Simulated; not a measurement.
# NaH3Be, r2SCAN: a self-consistent calculation at fixed positions

Program: an electronic-structure code (development build), plane waves with its own PAW datasets. The cell is a crystal's, with a point defect. It was generated, and needn't be a real material.

## Input

Lengths are in Å, energies in eV and positions fractional. Keys for the starting density, mixing and convergence are left out.

```yaml
crystal:
  lattice:
    - [3.322744, 0.012134, -0.046948]
    - [0.012134, 3.306731, -0.050977]
    - [-0.046948, -0.050977, 3.350419]
  atoms:
    - { symbol: Na, position: [0.550697, 0.531866, 0.515991] }
    - { symbol: H, position: [0.994477, 0.072235, 0.086065] }
    - { symbol: H, position: [0.014226, 0.953977, 0.500375] }
    - { symbol: Be, position: [0.526107, 0.032686, 0.012661] }
    - { symbol: H, position: [0.982019, 0.533887, 0.975243] }
kpoints:
  mp_grid: { grid: [5, 5, 5], shift: [0.0, 0.0, 0.5] }
magnetization:
  spin_polarized: false
scf:
  occupations: { method: fermi_dirac }
  lower_state_search: "off"
hamiltonian:
  pseudopotentials: { kind: paw }
  xc: r2scan
basis:
  ecutwfc: 500
```

## Result

- Free energy: -1624.3322 eV per cell, -324.8664 eV per atom (its zero depends on the PAW datasets)
- Energy extrapolated to zero smearing: -1624.3190 eV per cell
- Valence electrons: 14
- k-points at the start of the run: 63
- Spin: not polarised

Electrons near each atom are the smooth valence density's integral over a sphere (radii in Å: Na 1.40, H 0.66, Be 1.31). The spheres may overlap, only waves up to 11 Å⁻¹ are summed, and the values aren't ionic charges.

| Atom | Electrons |
|---|---|
| Na 1 | 8.74 |
| H 2 | 0.61 |
| H 3 | 0.57 |
| Be 4 | 1.70 |
| H 5 | 0.57 |

Long-wave Fourier components of the smooth valence density, as its integral over the cell times exp(-iG·r), in electrons:

| h k l | d, Å | Re | Im |
|---|---|---|---|
| 0 0 1 | 3.348 | -5.62 | 0.42 |
| 1 0 0 | 3.322 | -5.03 | 2.35 |
| 0 1 0 | 3.305 | -5.52 | 1.31 |
| 1 0 -1 | 2.392 | 6.11 | -0.94 |
| 0 1 -1 | 2.389 | 5.55 | -0.54 |
| 1 1 0 | 2.351 | 5.48 | -2.93 |
| 1 -1 0 | 2.335 | 6.16 | -0.80 |
| 1 0 1 | 2.326 | 5.70 | -2.36 |
| 0 1 1 | 2.317 | 4.92 | -2.33 |
| 1 1 -1 | 1.963 | -5.17 | 2.21 |
| 1 -1 1 | 1.917 | -5.31 | 1.08 |
| 1 -1 -1 | 1.914 | -5.68 | 0.49 |
| 1 1 1 | 1.888 | -4.62 | 2.56 |
| 0 0 2 | 1.674 | 5.14 | -1.06 |

This state isn't known to be the ground state.
